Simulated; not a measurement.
# S8Mg2Sc4, PBE: a self-consistent calculation at fixed positions

Program: an electronic-structure code (development build), plane waves with its own PAW datasets. The cell is a slab in vacuum. It was generated, and needn't be a real material.

## Input

Lengths are in Å, energies in eV and positions fractional. Keys for the starting density, mixing and convergence are left out.

```yaml
crystal:
  lattice:
    - [7.713595, 0.0, 0.0]
    - [3.843289, -6.648577, 0.0]
    - [0.0, 0.0, 19.06307044]
  atoms:
    - { symbol: S, position: [0.571515, 0.61196, 0.55156108] }
    - { symbol: S, position: [0.8909, 0.449782, 0.37141577] }
    - { symbol: S, position: [0.40855, 0.431079, 0.36973718] }
    - { symbol: S, position: [0.414987, 0.928658, 0.37143642] }
    - { symbol: S, position: [0.568209, 0.099825, 0.54206535] }
    - { symbol: S, position: [0.918097, 0.907319, 0.3839564] }
    - { symbol: S, position: [0.016982, 0.656741, 0.5479883] }
    - { symbol: S, position: [0.06161, 0.106472, 0.54776857] }
    - { symbol: Mg, position: [0.081189, 0.078148, 0.41374959] }
    - { symbol: Mg, position: [0.385711, 0.43912, 0.51049527] }
    - { symbol: Sc, position: [0.889006, 0.94967, 0.62414078] }
    - { symbol: Sc, position: [0.905322, 0.413402, 0.63026282] }
    - { symbol: Sc, position: [0.73355, 0.765761, 0.45353746] }
    - { symbol: Sc, position: [0.385016, 0.931126, 0.62437291] }
kpoints:
  mp_grid: { grid: [3, 3, 1], shift: [0.5, 0.5, 0.0] }
magnetization:
  spin_polarized: false
scf:
  occupations: { method: fermi_dirac }
hamiltonian:
  pseudopotentials: { kind: paw }
  xc: pbe
basis:
  ecutwfc: 420
```

## Result

- Free energy: -19614.9378 eV per cell, -1401.0670 eV per atom (its zero depends on the PAW datasets)
- Energy extrapolated to zero smearing: -19614.6555 eV per cell
- Valence electrons: 112
- k-points at the start of the run: 5
- Spin: not polarised

Electrons near each atom are the smooth valence density's integral over a sphere (radii in Å: S 1.32, Mg 1.40, Sc 1.40). The spheres may overlap, only waves up to 11 Å⁻¹ are summed, and the values aren't ionic charges.

| Atom | Electrons |
|---|---|
| S 1 | 5.33 |
| S 2 | 5.04 |
| S 3 | 4.82 |
| S 4 | 5.10 |
| S 5 | 5.32 |
| S 6 | 5.16 |
| S 7 | 5.36 |
| S 8 | 5.33 |
| Mg 9 | 9.12 |
| Mg 10 | 8.95 |
| Sc 11 | 9.41 |
| Sc 12 | 9.29 |
| Sc 13 | 9.42 |
| Sc 14 | 9.33 |

Long-wave Fourier components of the smooth valence density, as its integral over the cell times exp(-iG·r), in electrons:

| h k l | d, Å | Re | Im |
|---|---|---|---|
| 0 0 1 | 19.063 | -90.3 | 5.25 |
| 0 0 2 | 9.531 | 40.0 | -7.78 |
| 1 0 0 | 6.678 | 8.42 | 6.54 |
| 1 1 0 | 6.666 | -4.11 | -8.64 |
| 0 1 0 | 6.649 | 11.0 | 6.54 |
| 0 0 3 | 6.354 | 7.53 | 6.94 |
| 1 0 1 | 6.303 | -8.30 | -2.69 |
| 1 0 -1 | 6.303 | -1.80 | -7.28 |
| 1 1 1 | 6.293 | 5.71 | 3.40 |
| 1 1 -1 | 6.293 | 0.62 | 5.32 |
| 0 1 1 | 6.278 | -7.86 | -3.35 |
| 0 1 -1 | 6.278 | -7.22 | -8.28 |
| 1 0 2 | 5.469 | 0.49 | 0.21 |
| 1 0 -2 | 5.469 | -6.55 | 2.48 |

This state isn't known to be the ground state.
